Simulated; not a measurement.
# RuSnCa3, r2SCANh: a self-consistent calculation at fixed positions

Program: an electronic-structure code (development build), plane waves with its own PAW datasets. The cell is a known structure type with other elements put in, at an estimated volume. It was generated, and needn't be a real material.

## Input

Lengths are in Å, energies in eV and positions fractional. Keys for the starting density, mixing and convergence are left out.

```yaml
crystal:
  lattice:
    - [5.0867824, 0.0, 0.0]
    - [0.0, 5.0867824, 0.0]
    - [0.0, 0.0, 5.0867824]
  atoms:
    - { symbol: Ru, position: [0.0, 0.0, 0.0], spin: 2.0 }
    - { symbol: Sn, position: [0.5, 0.5, 0.5], spin: 0.0 }
    - { symbol: Ca, position: [0.0, 0.5, 0.5], spin: 0.0 }
    - { symbol: Ca, position: [0.5, 0.0, 0.5], spin: 0.0 }
    - { symbol: Ca, position: [0.5, 0.5, 0.0], spin: 0.0 }
kpoints:
  mp_grid: { grid: [2, 2, 2], shift: [0, 0, 0] }
magnetization:
  spin_polarized: true
scf:
  occupations: { method: fermi_dirac }
hamiltonian:
  pseudopotentials: { kind: paw }
  xc: r2scanh
basis:
  ecutwfc: 500
```

## Result

The hybrid ran on the mesh above. Its free energy and density were then corrected to a 4×4×4 mesh, by adding the change that an r2SCAN run showed between the two meshes.

- Free energy: -17386.8117 eV per cell, -3477.3623 eV per atom (its zero depends on the PAW datasets)
- Valence electrons: 60
- k-points at the start of the run: 4
- Spin: collinear
- Total spin moment of the cell: about 2.5 μB

Electrons near each atom are the smooth valence density's integral over a sphere (radii in Å: Ru 1.40, Sn 1.40, Ca 1.40). The spheres may overlap, only waves up to 11 Å⁻¹ are summed, and the values aren't ionic charges. The spin moments are the program's own, from other spheres that don't overlap.

| Atom | Electrons | Spin moment, μB |
|---|---|---|
| Ru 1 | 14.67 | 2.30 |
| Sn 2 | 13.09 | 0.14 |
| Ca 3 | 8.72 | 0.01 |
| Ca 4 | 8.72 | 0.01 |
| Ca 5 | 8.72 | 0.01 |

Long-wave Fourier components of the smooth valence density, as its integral over the cell times exp(-iG·r), in electrons:

| h k l | d, Å | Re | Im |
|---|---|---|---|
| 0 0 1 | 5.087 | -6.01 | 0.00 |
| 0 1 0 | 5.087 | -6.01 | 0.00 |
| 1 0 0 | 5.087 | -6.01 | 0.00 |
| 0 1 1 | 3.597 | 14.4 | 0.00 |
| 0 1 -1 | 3.597 | 14.4 | 0.00 |
| 1 0 1 | 3.597 | 14.4 | 0.00 |
| 1 0 -1 | 3.597 | 14.4 | 0.00 |
| 1 1 0 | 3.597 | 14.4 | 0.00 |
| 1 -1 0 | 3.597 | 14.4 | 0.00 |
| 1 1 1 | 2.937 | 18.0 | 0.00 |
| 1 1 -1 | 2.937 | 18.0 | 0.00 |
| 1 -1 1 | 2.937 | 18.0 | 0.00 |
| 1 -1 -1 | 2.937 | 18.0 | 0.00 |
| 0 0 2 | 2.543 | 29.4 | 0.00 |

This state isn't known to be the ground state.
